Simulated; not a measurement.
# Cu2Bi4Re8, LDA: a self-consistent calculation at fixed positions

Program: an electronic-structure code (development build), plane waves with its own PAW datasets. The cell is disordered. It was generated, and needn't be a real material.

## Input

Lengths are in Å, energies in eV and positions fractional. Keys for the starting density, mixing and convergence are left out.

```yaml
crystal:
  lattice:
    - [6.165281, -0.606136, 0.863154]
    - [-0.240456, 6.935536, -0.067274]
    - [0.568973, 0.572295, 6.894672]
  atoms:
    - { symbol: Cu, position: [0.282939, 0.371477, 0.838161] }
    - { symbol: Cu, position: [0.358935, 0.705117, 0.635817] }
    - { symbol: Bi, position: [0.221226, 0.943604, 0.384196] }
    - { symbol: Bi, position: [0.049525, 0.02534, 0.982076] }
    - { symbol: Bi, position: [0.498639, 0.160936, 0.581442] }
    - { symbol: Bi, position: [0.592711, 0.983404, 0.087239] }
    - { symbol: Re, position: [0.023008, 0.197392, 0.61734] }
    - { symbol: Re, position: [0.356639, 0.320409, 0.203768] }
    - { symbol: Re, position: [0.073608, 0.635211, 0.025612] }
    - { symbol: Re, position: [0.657542, 0.624679, 0.285326] }
    - { symbol: Re, position: [0.73993, 0.850766, 0.720267] }
    - { symbol: Re, position: [0.850036, 0.260181, 0.253415] }
    - { symbol: Re, position: [0.075033, 0.55683, 0.422276] }
    - { symbol: Re, position: [0.776555, 0.46117, 0.81256] }
kpoints:
  mp_grid: { grid: [3, 3, 3], shift: [0.5, 0.0, 0.0] }
magnetization:
  spin_polarized: false
scf:
  occupations: { method: fermi_dirac, width: 0.0416 }
  lower_state_search: "off"
hamiltonian:
  pseudopotentials: { kind: paw }
  xc: lda
basis:
  ecutwfc: 420
```

## Result

- Free energy: -146293.9589 eV per cell, -10449.5685 eV per atom (its zero depends on the PAW datasets)
- Energy extrapolated to zero smearing: -146293.9129 eV per cell
- Valence electrons: 218
- k-points at the start of the run: 14
- Spin: not polarised

Electrons near each atom are the smooth valence density's integral over a sphere (radii in Å: Cu 1.40, Bi 1.40, Re 1.40). The spheres may overlap, only waves up to 11 Å⁻¹ are summed, and the values aren't ionic charges.

| Atom | Electrons |
|---|---|
| Cu 1 | 18.68 |
| Cu 2 | 18.54 |
| Bi 3 | 13.22 |
| Bi 4 | 13.14 |
| Bi 5 | 13.01 |
| Bi 6 | 13.13 |
| Re 7 | 13.65 |
| Re 8 | 13.39 |
| Re 9 | 13.37 |
| Re 10 | 13.22 |
| Re 11 | 13.34 |
| Re 12 | 13.49 |
| Re 13 | 13.50 |
| Re 14 | 13.22 |

Long-wave Fourier components of the smooth valence density, as its integral over the cell times exp(-iG·r), in electrons:

| h k l | d, Å | Re | Im |
|---|---|---|---|
| 0 1 0 | 6.844 | -10.4 | -9.25 |
| 0 0 1 | 6.753 | -4.60 | 8.19 |
| 1 0 0 | 6.046 | 5.79 | -17.3 |
| 1 0 1 | 5.101 | 15.0 | 5.35 |
| 0 1 1 | 5.069 | -4.87 | -9.84 |
| 1 -1 0 | 4.913 | -0.53 | 13.0 |
| 0 1 -1 | 4.581 | 1.86 | -3.29 |
| 1 1 0 | 4.226 | -9.54 | 2.04 |
| 1 -1 1 | 4.194 | -2.76 | 9.18 |
| 1 0 -1 | 4.077 | 1.33 | 10.9 |
| 1 1 1 | 3.993 | -14.4 | 19.1 |
| 1 -1 -1 | 3.784 | 34.7 | -13.5 |
| 0 2 0 | 3.422 | -4.62 | -4.76 |
| 0 0 2 | 3.376 | -16.1 | -8.22 |

This state isn't known to be the ground state.
